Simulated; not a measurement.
# Se10La4, BLYP: a self-consistent calculation at fixed positions

Program: an electronic-structure code (development build), plane waves with its own PAW datasets. The cell is a known structure type with other elements put in, at an estimated volume, with no exact symmetry. It was generated, and needn't be a real material.

## Input

Lengths are in Å, energies in eV and positions fractional. Keys for the starting density, mixing and convergence are left out.

```yaml
crystal:
  lattice:
    - [7.49337249, 0.10777109, 0.13472991]
    - [0.05803051, 4.06463966, -0.07686731]
    - [-0.12681235, -0.24785938, 12.76292457]
  atoms:
    - { symbol: Se, position: [0.350797, 0.243631, 0.883369] }
    - { symbol: Se, position: [0.655021, 0.754961, 0.116264] }
    - { symbol: Se, position: [0.853469, 0.247009, 0.929701] }
    - { symbol: Se, position: [0.147899, 0.748597, 0.073521] }
    - { symbol: La, position: [0.920494, 0.24684, 0.158877] }
    - { symbol: La, position: [0.080868, 0.762893, 0.838724] }
    - { symbol: La, position: [0.430916, 0.231022, 0.662285] }
    - { symbol: La, position: [0.575989, 0.75229, 0.336156] }
    - { symbol: Se, position: [0.323147, 0.250414, 0.268153] }
    - { symbol: Se, position: [0.679572, 0.752548, 0.734219] }
    - { symbol: Se, position: [0.045902, 0.247834, 0.673419] }
    - { symbol: Se, position: [0.966102, 0.755324, 0.325859] }
    - { symbol: Se, position: [0.682947, 0.26306, 0.483765] }
    - { symbol: Se, position: [0.322959, 0.754706, 0.504483] }
kpoints:
  mp_grid: { grid: [3, 5, 2], shift: [0.5, 0.0, 0.0] }
magnetization:
  spin_polarized: false
scf:
  occupations: { method: fermi_dirac }
  lower_state_search: "off"
hamiltonian:
  pseudopotentials: { kind: paw }
  xc: blyp
basis:
  ecutwfc: 420
```

## Result

- Free energy: -79889.9136 eV per cell, -5706.4224 eV per atom (its zero depends on the PAW datasets)
- Energy extrapolated to zero smearing: -79889.6416 eV per cell
- Valence electrons: 204
- k-points at the start of the run: 16
- Spin: not polarised

Electrons near each atom are the smooth valence density's integral over a sphere (radii in Å: Se 1.40, La 1.40). The spheres may overlap, only waves up to 11 Å⁻¹ are summed, and the values aren't ionic charges.

| Atom | Electrons |
|---|---|
| Se 1 | 14.99 |
| Se 2 | 15.01 |
| Se 3 | 14.95 |
| Se 4 | 14.94 |
| La 5 | 8.33 |
| La 6 | 8.32 |
| La 7 | 8.32 |
| La 8 | 8.34 |
| Se 9 | 14.87 |
| Se 10 | 14.88 |
| Se 11 | 14.99 |
| Se 12 | 14.95 |
| Se 13 | 14.96 |
| Se 14 | 14.94 |

Long-wave Fourier components of the smooth valence density, as its integral over the cell times exp(-iG·r), in electrons:

| h k l | d, Å | Re | Im |
|---|---|---|---|
| 0 0 1 | 12.756 | 2.82 | -1.38 |
| 1 0 0 | 7.492 | 3.55 | -0.21 |
| 1 0 1 | 6.485 | 20.9 | 0.57 |
| 1 0 -1 | 6.435 | 18.7 | 0.79 |
| 0 0 2 | 6.378 | -10.1 | 1.93 |
| 1 0 2 | 4.878 | -3.86 | -0.71 |
| 1 0 -2 | 4.835 | -8.30 | 2.04 |
| 0 0 3 | 4.252 | -1.08 | -3.18 |
| 0 1 0 | 4.061 | 2.60 | 0.06 |
| 0 1 -1 | 3.914 | -22.8 | -1.19 |
| 0 1 1 | 3.827 | 24.7 | 1.15 |
| 2 0 0 | 3.746 | -11.5 | -0.79 |
| 1 0 3 | 3.712 | 45.2 | 0.21 |
| 1 0 -3 | 3.684 | 0.00 | -0.82 |

This state isn't known to be the ground state.
